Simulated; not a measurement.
# Sr2H2I2, PBE: a self-consistent calculation at fixed positions

Program: an electronic-structure code (development build), plane waves with its own PAW datasets. The cell is a known structure type with other elements put in, at an estimated volume, with no exact symmetry. It was generated, and needn't be a real material.

## Input

Lengths are in Å, energies in eV and positions fractional. Keys for the starting density, mixing and convergence are left out.

```yaml
crystal:
  lattice:
    - [4.37675226, -0.04212775, -0.01079005]
    - [-0.04212775, 4.40844615, -0.01803325]
    - [-0.02085869, -0.03486248, 8.53479979]
  atoms:
    - { symbol: Sr, position: [0.99749, 0.51974, 0.189768] }
    - { symbol: Sr, position: [0.473326, 0.016227, 0.79421] }
    - { symbol: H, position: [0.056808, 0.028021, 0.966491] }
    - { symbol: H, position: [0.499286, 0.485342, 0.996325] }
    - { symbol: I, position: [0.981959, 0.439471, 0.696787] }
    - { symbol: I, position: [0.504101, 0.952291, 0.282435] }
kpoints:
  mp_grid: { grid: [4, 4, 2], shift: [0.5, 0.5, 0.0] }
magnetization:
  spin_polarized: false
scf:
  occupations: { method: gaussian, width: 0.2328 }
  lower_state_search: "off"
hamiltonian:
  pseudopotentials: { kind: paw }
  xc: pbe
basis:
  ecutwfc: 420
```

## Result

- Free energy: -22151.3900 eV per cell, -3691.8983 eV per atom (its zero depends on the PAW datasets)
- Energy extrapolated to zero smearing: -22151.3900 eV per cell
- Valence electrons: 56
- k-points at the start of the run: 16
- Spin: not polarised

Electrons near each atom are the smooth valence density's integral over a sphere (radii in Å: Sr 1.40, H 0.66, I 1.40). The spheres may overlap, only waves up to 11 Å⁻¹ are summed, and the values aren't ionic charges.

| Atom | Electrons |
|---|---|
| Sr 1 | 8.02 |
| Sr 2 | 8.05 |
| H 3 | 0.61 |
| H 4 | 0.60 |
| I 5 | 15.21 |
| I 6 | 15.21 |

Long-wave Fourier components of the smooth valence density, as its integral over the cell times exp(-iG·r), in electrons:

| h k l | d, Å | Re | Im |
|---|---|---|---|
| 0 0 1 | 8.534 | -0.63 | 0.01 |
| 0 1 0 | 4.408 | 0.37 | -1.12 |
| 1 0 0 | 4.376 | -0.06 | 0.48 |
| 0 0 2 | 4.267 | -30.1 | -3.46 |
| 0 1 -1 | 3.929 | -8.49 | 11.6 |
| 0 1 1 | 3.903 | 10.0 | -10.3 |
| 1 0 -1 | 3.902 | -1.13 | -13.7 |
| 1 0 1 | 3.886 | -0.90 | 11.4 |
| 1 -1 0 | 3.136 | -27.9 | 3.95 |
| 0 1 -2 | 3.079 | 0.70 | -16.0 |
| 1 1 0 | 3.076 | -27.0 | -7.84 |
| 1 0 -2 | 3.063 | 0.65 | 15.1 |
| 0 1 2 | 3.053 | -5.11 | 15.8 |
| 1 0 2 | 3.047 | 3.06 | -16.7 |

This state isn't known to be the ground state.
